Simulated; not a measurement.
# I6Mn2Pt, PBE: a self-consistent calculation at fixed positions

Program: an electronic-structure code (development build), plane waves with its own PAW datasets. The cell is disordered. It was generated, and needn't be a real material.

## Input

Lengths are in Å, energies in eV and positions fractional. Keys for the starting density, mixing and convergence are left out.

```yaml
crystal:
  lattice:
    - [8.389573, -0.222403, -0.31297]
    - [0.592376, 6.918562, -0.237432]
    - [0.359289, 1.014218, 5.156486]
  atoms:
    - { symbol: I, position: [0.537969, 0.678939, 0.53107] }
    - { symbol: I, position: [0.214524, 0.770753, 0.881968] }
    - { symbol: I, position: [0.286653, 0.100877, 0.217921] }
    - { symbol: I, position: [0.493466, 0.207741, 0.685039] }
    - { symbol: I, position: [0.911457, 0.241548, 0.716282] }
    - { symbol: I, position: [0.712617, 0.847505, 0.983793] }
    - { symbol: Mn, position: [0.198127, 0.49805, 0.443249] }
    - { symbol: Mn, position: [0.664612, 0.380323, 0.142156] }
    - { symbol: Pt, position: [0.931515, 0.846823, 0.468567] }
kpoints:
  mp_grid: { grid: [2, 3, 4], shift: [0.0, 0.0, 0.5] }
magnetization:
  spin_polarized: false
scf:
  occupations: { method: fermi_dirac }
  lower_state_search: "off"
hamiltonian:
  pseudopotentials: { kind: paw }
  xc: pbe
basis:
  ecutwfc: 420
```

## Result

- Free energy: -65386.8379 eV per cell, -7265.2042 eV per atom (its zero depends on the PAW datasets)
- Energy extrapolated to zero smearing: -65386.3795 eV per cell
- Valence electrons: 150
- k-points at the start of the run: 12
- Spin: not polarised

Electrons near each atom are the smooth valence density's integral over a sphere (radii in Å: I 1.40, Mn 1.40, Pt 1.40). The spheres may overlap, only waves up to 11 Å⁻¹ are summed, and the values aren't ionic charges.

| Atom | Electrons |
|---|---|
| I 1 | 14.98 |
| I 2 | 14.96 |
| I 3 | 14.99 |
| I 4 | 14.98 |
| I 5 | 14.96 |
| I 6 | 14.95 |
| Mn 7 | 13.66 |
| Mn 8 | 13.65 |
| Pt 9 | 16.52 |

Long-wave Fourier components of the smooth valence density, as its integral over the cell times exp(-iG·r), in electrons:

| h k l | d, Å | Re | Im |
|---|---|---|---|
| 1 0 0 | 8.382 | -8.74 | 1.74 |
| 0 1 0 | 6.843 | 6.60 | 6.13 |
| 1 1 0 | 5.454 | 7.83 | 9.04 |
| 0 0 1 | 5.195 | -14.0 | 8.77 |
| 1 -1 0 | 5.160 | 6.84 | -5.80 |
| 0 1 1 | 4.506 | 13.2 | 2.24 |
| 1 0 1 | 4.450 | -13.1 | 10.2 |
| 1 0 -1 | 4.383 | 0.25 | 6.14 |
| 2 0 0 | 4.191 | -10.9 | -6.45 |
| 1 1 1 | 4.058 | -2.01 | 0.08 |
| 1 -1 -1 | 3.886 | 2.79 | 3.25 |
| 0 1 -1 | 3.847 | 11.8 | -5.62 |
| 2 1 0 | 3.667 | 14.7 | 14.2 |
| 1 1 -1 | 3.522 | 5.25 | -23.0 |

This state isn't known to be the ground state.
